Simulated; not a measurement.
# Ir4Pr2, a composed functional: a self-consistent calculation at fixed positions

Program: an electronic-structure code (development build), plane waves with its own PAW datasets. The cell is a known structure type with other elements put in, at an estimated volume. It was generated, and needn't be a real material.

## Input

Lengths are in Å, energies in eV and positions fractional. Keys for the starting density, mixing and convergence are left out.

```yaml
crystal:
  lattice:
    - [0.0, 3.899086, 3.899086]
    - [3.899086, 0.0, 3.899086]
    - [3.899086, 3.899086, 0.0]
  atoms:
    - { symbol: Ir, position: [0.625, 0.625, 0.625] }
    - { symbol: Ir, position: [0.125, 0.625, 0.625] }
    - { symbol: Ir, position: [0.625, 0.625, 0.125] }
    - { symbol: Ir, position: [0.625, 0.125, 0.625] }
    - { symbol: Pr, position: [0.0, 0.0, 0.0] }
    - { symbol: Pr, position: [0.25, 0.25, 0.25] }
kpoints:
  mp_grid: { grid: [4, 4, 4], shift: [0.0, 0.0, 0.0] }
magnetization:
  spin_polarized: false
scf:
  occupations: { method: fermi_dirac, width: 0.0103 }
hamiltonian:
  pseudopotentials: { kind: paw }
  xc: { exchange: r2scan, correlation: pbesol }
basis:
  ecutwfc: 500
```

## Result

- Free energy: -61767.2827 eV per cell, -10294.5471 eV per atom (its zero depends on the PAW datasets)
- Energy extrapolated to zero smearing: -61767.2782 eV per cell
- Valence electrons: 94
- k-points at the start of the run: 36 (the crystal's symmetry wasn't imposed)
- Spin: not polarised

Electrons near each atom are the smooth valence density's integral over a sphere (radii in Å: Ir 1.40, Pr 1.40). The spheres may overlap, only waves up to 11 Å⁻¹ are summed, and the values aren't ionic charges.

| Atom | Electrons |
|---|---|
| Ir 1 | 16.01 |
| Ir 2 | 16.01 |
| Ir 3 | 16.01 |
| Ir 4 | 16.01 |
| Pr 5 | 10.44 |
| Pr 6 | 10.44 |

Long-wave Fourier components of the smooth valence density, as its integral over the cell times exp(-iG·r), in electrons:

| h k l | d, Å | Re | Im |
|---|---|---|---|
| 0 1 0 | 4.502 | -10.2 | 10.2 |
| 1 0 0 | 4.502 | -10.2 | 10.2 |
| 0 0 1 | 4.502 | -10.2 | 10.2 |
| 1 1 1 | 4.502 | -10.2 | -10.2 |
| 1 -1 0 | 2.757 | 9.56 | 0.01 |
| 0 1 -1 | 2.757 | 9.56 | 0.01 |
| 1 0 -1 | 2.757 | 9.56 | -0.01 |
| 1 2 1 | 2.757 | 9.56 | 0.00 |
| 2 1 1 | 2.757 | 9.56 | 0.00 |
| 1 1 2 | 2.757 | 9.56 | 0.00 |
| 1 -1 1 | 2.351 | 14.2 | -14.2 |
| 1 -1 -1 | 2.351 | 14.2 | 14.2 |
| 0 2 1 | 2.351 | 14.2 | 14.2 |
| 1 1 -1 | 2.351 | 14.2 | -14.2 |

This state isn't known to be the ground state.
